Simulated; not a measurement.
# SnCsCl3, BLYP: a self-consistent calculation at fixed positions

Program: an electronic-structure code (development build), plane waves with its own PAW datasets. The cell is strained, with displaced atoms. It was generated, and needn't be a real material.

## Input

Lengths are in Å, energies in eV and positions fractional. Keys for the starting density, mixing and convergence are left out.

```yaml
crystal:
  lattice:
    - [5.497784, -0.017811, -0.027319]
    - [-0.017811, 5.469292, 0.009357]
    - [-0.027319, 0.009357, 5.189514]
  atoms:
    - { symbol: Sn, position: [0.495913, 0.524876, 0.466554] }
    - { symbol: Cs, position: [0.98871, 0.009359, 0.976244] }
    - { symbol: Cl, position: [0.488389, 0.494293, 0.998301] }
    - { symbol: Cl, position: [0.997623, 0.510977, 0.482247] }
    - { symbol: Cl, position: [0.511239, 0.005798, 0.481436] }
kpoints:
  mp_grid: { grid: [4, 4, 4], shift: [0.0, 0.5, 0.0] }
magnetization:
  spin_polarized: false
scf:
  occupations: { method: fermi_dirac, width: 0.0773 }
  lower_state_search: "off"
hamiltonian:
  pseudopotentials: { kind: paw }
  xc: blyp
basis:
  ecutwfc: 420
```

## Result

- Free energy: -14990.6570 eV per cell, -2998.1314 eV per atom (its zero depends on the PAW datasets)
- Energy extrapolated to zero smearing: -14990.6568 eV per cell
- Valence electrons: 44
- k-points at the start of the run: 32
- Spin: not polarised

Electrons near each atom are the smooth valence density's integral over a sphere (radii in Å: Sn 1.40, Cs 1.40, Cl 1.28). The spheres may overlap, only waves up to 11 Å⁻¹ are summed, and the values aren't ionic charges.

| Atom | Electrons |
|---|---|
| Sn 1 | 12.16 |
| Cs 2 | 6.67 |
| Cl 3 | 6.29 |
| Cl 4 | 6.23 |
| Cl 5 | 6.23 |

Long-wave Fourier components of the smooth valence density, as the integral over the cell of the density times exp(-iG·r), in electrons:

| h k l | d, Å | Re | Im |
|---|---|---|---|
| 1 0 0 | 5.497 | -11.0 | 0.22 |
| 0 1 0 | 5.469 | -10.9 | 1.38 |
| 0 0 1 | 5.189 | -10.7 | -2.65 |
| 1 -1 0 | 3.890 | 9.29 | 2.28 |
| 1 1 0 | 3.865 | 9.34 | 0.07 |
| 1 0 -1 | 3.793 | 9.09 | -2.78 |
| 0 1 1 | 3.771 | 9.25 | 0.50 |
| 0 1 -1 | 3.758 | 8.52 | -4.52 |
| 1 0 1 | 3.755 | 8.92 | 2.39 |
| 1 -1 -1 | 3.127 | 6.06 | -0.41 |
| 1 1 -1 | 3.107 | 6.28 | 1.26 |
| 1 -1 1 | 3.098 | 6.37 | -1.09 |
| 1 1 1 | 3.093 | 5.90 | 0.55 |
| 2 0 0 | 2.749 | 19.2 | 0.84 |

This state isn't known to be the ground state.
